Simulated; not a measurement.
# Zn2P2Nb, PBE0: a self-consistent calculation at fixed positions

Program: an electronic-structure code (development build), plane waves with its own PAW datasets. The cell is a known structure type with other elements put in, at an estimated volume. It was generated, and needn't be a real material.

## Input

Lengths are in Å, energies in eV and positions fractional. Keys for the starting density, mixing and convergence are left out.

```yaml
crystal:
  lattice:
    - [1.98441, 3.437097, 0.0]
    - [-1.98441, 3.437097, 0.0]
    - [0.0, 0.0, 6.63339]
  atoms:
    - { symbol: Zn, position: [0.3333, 0.3334, 0.634] }
    - { symbol: Zn, position: [0.6667, 0.6666, 0.366] }
    - { symbol: P, position: [0.3333, 0.3334, 0.2589] }
    - { symbol: P, position: [0.6667, 0.6666, 0.7411] }
    - { symbol: Nb, position: [0.0, 0.0, 0.0] }
kpoints:
  mp_grid: { grid: [3, 3, 2], shift: [0, 0, 0] }
magnetization:
  spin_polarized: false
scf:
  occupations: { method: fermi_dirac }
hamiltonian:
  pseudopotentials: { kind: paw }
  xc: pbe0
basis:
  ecutwfc: 420
```

## Result

The hybrid ran on the mesh above. Its free energy and density were then corrected to a 5×5×3 mesh, by adding the change that a PBE run showed between the two meshes.

- Free energy: -12704.3141 eV per cell, -2540.8628 eV per atom (its zero depends on the PAW datasets)
- Valence electrons: 47
- k-points at the start of the run: 8
- Spin: not polarised

Electrons near each atom are the smooth valence density's integral over a sphere (radii in Å: Zn 1.40, P 1.39, Nb 1.40). The spheres may overlap, only waves up to 11 Å⁻¹ are summed, and the values aren't ionic charges.

| Atom | Electrons |
|---|---|
| Zn 1 | 11.42 |
| Zn 2 | 11.42 |
| P 3 | 4.69 |
| P 4 | 4.69 |
| Nb 5 | 10.93 |

Long-wave Fourier components of the smooth valence density, as its integral over the cell times exp(-iG·r), in electrons:

| h k l | d, Å | Re | Im |
|---|---|---|---|
| 0 0 1 | 6.633 | -3.94 | 0.00 |
| 0 1 0 | 3.437 | -3.61 | 0.00 |
| 1 0 0 | 3.437 | -3.67 | 0.00 |
| 1 1 0 | 3.437 | -3.67 | 0.00 |
| 0 0 2 | 3.317 | 1.02 | 0.00 |
| 0 1 1 | 3.052 | 20.4 | 0.00 |
| 0 1 -1 | 3.052 | 4.88 | 0.00 |
| 1 0 1 | 3.052 | 20.3 | 0.00 |
| 1 0 -1 | 3.052 | 4.74 | 0.00 |
| 1 1 1 | 3.052 | 4.74 | 0.00 |
| 1 1 -1 | 3.052 | 20.3 | 0.00 |
| 0 1 2 | 2.387 | -5.71 | 0.00 |
| 0 1 -2 | 2.387 | 19.0 | 0.00 |
| 1 0 2 | 2.387 | -5.77 | 0.00 |

This state isn't known to be the ground state.
